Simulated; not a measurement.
# Pt4Sb4Fe4, PBE: a self-consistent calculation at fixed positions

Program: an electronic-structure code (development build), plane waves with its own PAW datasets. The cell is strained, with displaced atoms. It was generated, and needn't be a real material.

## Input

Lengths are in Å, energies in eV and positions fractional. Keys for the starting density, mixing and convergence are left out.

```yaml
crystal:
  lattice:
    - [6.538263, 0.007662, 0.024454]
    - [0.007662, 6.551571, 0.006164]
    - [0.024454, 0.006164, 6.548866]
  atoms:
    - { symbol: Pt, position: [0.001921, 0.011494, 0.02499] }
    - { symbol: Pt, position: [0.495353, 0.988225, 0.510247] }
    - { symbol: Pt, position: [0.509352, 0.482909, 0.999233] }
    - { symbol: Pt, position: [0.998404, 0.493041, 0.514107] }
    - { symbol: Sb, position: [0.363493, 0.394647, 0.358077] }
    - { symbol: Sb, position: [0.125048, 0.632624, 0.853535] }
    - { symbol: Sb, position: [0.886512, 0.111997, 0.630643] }
    - { symbol: Sb, position: [0.637665, 0.892474, 0.124331] }
    - { symbol: Fe, position: [0.63316, 0.615886, 0.602695] }
    - { symbol: Fe, position: [0.881035, 0.379819, 0.134586] }
    - { symbol: Fe, position: [0.115334, 0.866439, 0.382458] }
    - { symbol: Fe, position: [0.382403, 0.118685, 0.883904] }
kpoints:
  mp_grid: { grid: [3, 3, 3], shift: [0.5, 0.0, 0.0] }
magnetization:
  spin_polarized: false
scf:
  occupations: { method: fermi_dirac }
  lower_state_search: "off"
hamiltonian:
  pseudopotentials: { kind: paw }
  xc: pbe
basis:
  ecutwfc: 420
```

## Result

- Free energy: -93943.1581 eV per cell, -7828.5965 eV per atom (its zero depends on the PAW datasets)
- Energy extrapolated to zero smearing: -93942.6470 eV per cell
- Valence electrons: 196
- k-points at the start of the run: 14
- Spin: not polarised

Electrons near each atom are the smooth valence density's integral over a sphere (radii in Å: Pt 1.40, Sb 1.40, Fe 1.40). The spheres may overlap, only waves up to 11 Å⁻¹ are summed, and the values aren't ionic charges.

| Atom | Electrons |
|---|---|
| Pt 1 | 16.96 |
| Pt 2 | 16.84 |
| Pt 3 | 16.88 |
| Pt 4 | 17.05 |
| Sb 5 | 13.01 |
| Sb 6 | 12.99 |
| Sb 7 | 12.99 |
| Sb 8 | 13.01 |
| Fe 9 | 15.17 |
| Fe 10 | 15.14 |
| Fe 11 | 15.19 |
| Fe 12 | 15.18 |

Long-wave Fourier components of the smooth valence density, as its integral over the cell times exp(-iG·r), in electrons:

| h k l | d, Å | Re | Im |
|---|---|---|---|
| 0 1 0 | 6.551 | 0.05 | -0.38 |
| 0 0 1 | 6.549 | -1.94 | -1.66 |
| 1 0 0 | 6.538 | 3.18 | 1.08 |
| 1 0 1 | 4.644 | -1.64 | -3.96 |
| 0 1 1 | 4.636 | 2.16 | -10.8 |
| 1 1 0 | 4.633 | 0.46 | -2.96 |
| 0 1 -1 | 4.627 | 4.95 | -11.2 |
| 1 -1 0 | 4.622 | -0.14 | -4.29 |
| 1 0 -1 | 4.610 | -4.10 | 4.94 |
| 1 1 1 | 3.794 | 17.7 | -2.01 |
| 1 -1 1 | 3.784 | 20.4 | -4.92 |
| 1 1 -1 | 3.771 | 17.3 | 8.85 |
| 1 -1 -1 | 3.769 | 15.2 | 0.03 |
| 0 2 0 | 3.276 | 53.1 | 3.29 |

This state isn't known to be the ground state.
